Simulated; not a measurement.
# Hg2Pr2Cs2Se6, PBE: a self-consistent calculation at fixed positions

Program: an electronic-structure code (development build), plane waves with its own PAW datasets. The cell is strained, with displaced atoms. It was generated, and needn't be a real material.

## Input

Lengths are in Å, energies in eV and positions fractional. Keys for the starting density, mixing and convergence are left out.

```yaml
crystal:
  lattice:
    - [4.148159, 0.042132, 0.070716]
    - [1.997653, -7.604076, 0.030914]
    - [-0.183272, -0.006349, -11.373431]
  atoms:
    - { symbol: Hg, position: [0.460449, 0.074725, 0.755686] }
    - { symbol: Hg, position: [0.530245, 0.912701, 0.250721] }
    - { symbol: Pr, position: [0.98741, 0.000609, 0.007362] }
    - { symbol: Pr, position: [0.047822, 0.998266, 0.501562] }
    - { symbol: Cs, position: [0.720957, 0.52234, 0.74595] }
    - { symbol: Cs, position: [0.288254, 0.475099, 0.260387] }
    - { symbol: Se, position: [0.400049, 0.248877, 0.95433] }
    - { symbol: Se, position: [0.642673, 0.754823, 0.451931] }
    - { symbol: Se, position: [0.613875, 0.753418, 0.058598] }
    - { symbol: Se, position: [0.383549, 0.224642, 0.556567] }
    - { symbol: Se, position: [0.060798, 0.88081, 0.756209] }
    - { symbol: Se, position: [0.919477, 0.12713, 0.253049] }
kpoints:
  mp_grid: { grid: [5, 3, 2], shift: [0.5, 0.5, 0.0] }
magnetization:
  spin_polarized: false
scf:
  occupations: { method: fermi_dirac }
  lower_state_search: "off"
hamiltonian:
  pseudopotentials: { kind: paw }
  xc: pbe
basis:
  ecutwfc: 420
```

## Result

- Free energy: -85664.2581 eV per cell, -7138.6882 eV per atom (its zero depends on the PAW datasets)
- Energy extrapolated to zero smearing: -85663.7425 eV per cell
- Valence electrons: 180
- k-points at the start of the run: 16
- Spin: not polarised

Electrons near each atom are the smooth valence density's integral over a sphere (radii in Å: Hg 1.40, Pr 1.40, Cs 1.40, Se 1.40). The spheres may overlap, only waves up to 11 Å⁻¹ are summed, and the values aren't ionic charges.

| Atom | Electrons |
|---|---|
| Hg 1 | 18.81 |
| Hg 2 | 18.77 |
| Pr 3 | 10.46 |
| Pr 4 | 10.54 |
| Cs 5 | 6.70 |
| Cs 6 | 6.71 |
| Se 7 | 15.09 |
| Se 8 | 15.13 |
| Se 9 | 15.13 |
| Se 10 | 15.22 |
| Se 11 | 15.19 |
| Se 12 | 15.14 |

Long-wave Fourier components of the smooth valence density, as its integral over the cell times exp(-iG·r), in electrons:

| h k l | d, Å | Re | Im |
|---|---|---|---|
| 0 0 1 | 11.369 | 0.16 | -0.87 |
| 0 1 0 | 7.624 | 64.4 | 0.86 |
| 0 1 1 | 6.334 | 12.8 | 0.69 |
| 0 1 -1 | 6.330 | -14.6 | -2.04 |
| 0 0 2 | 5.684 | -10.5 | -0.59 |
| 0 1 2 | 4.559 | -16.7 | -1.25 |
| 0 1 -2 | 4.556 | -17.3 | -0.39 |
| 1 0 0 | 4.021 | -30.7 | 1.21 |
| 1 1 0 | 3.980 | -25.2 | -1.56 |
| 1 0 -1 | 3.830 | -21.5 | 1.23 |
| 0 2 0 | 3.812 | -10.1 | -1.38 |
| 1 1 -1 | 3.794 | 22.5 | 4.54 |
| 0 0 3 | 3.790 | -1.00 | -1.30 |
| 1 0 1 | 3.753 | 17.2 | 2.06 |

This state isn't known to be the ground state.
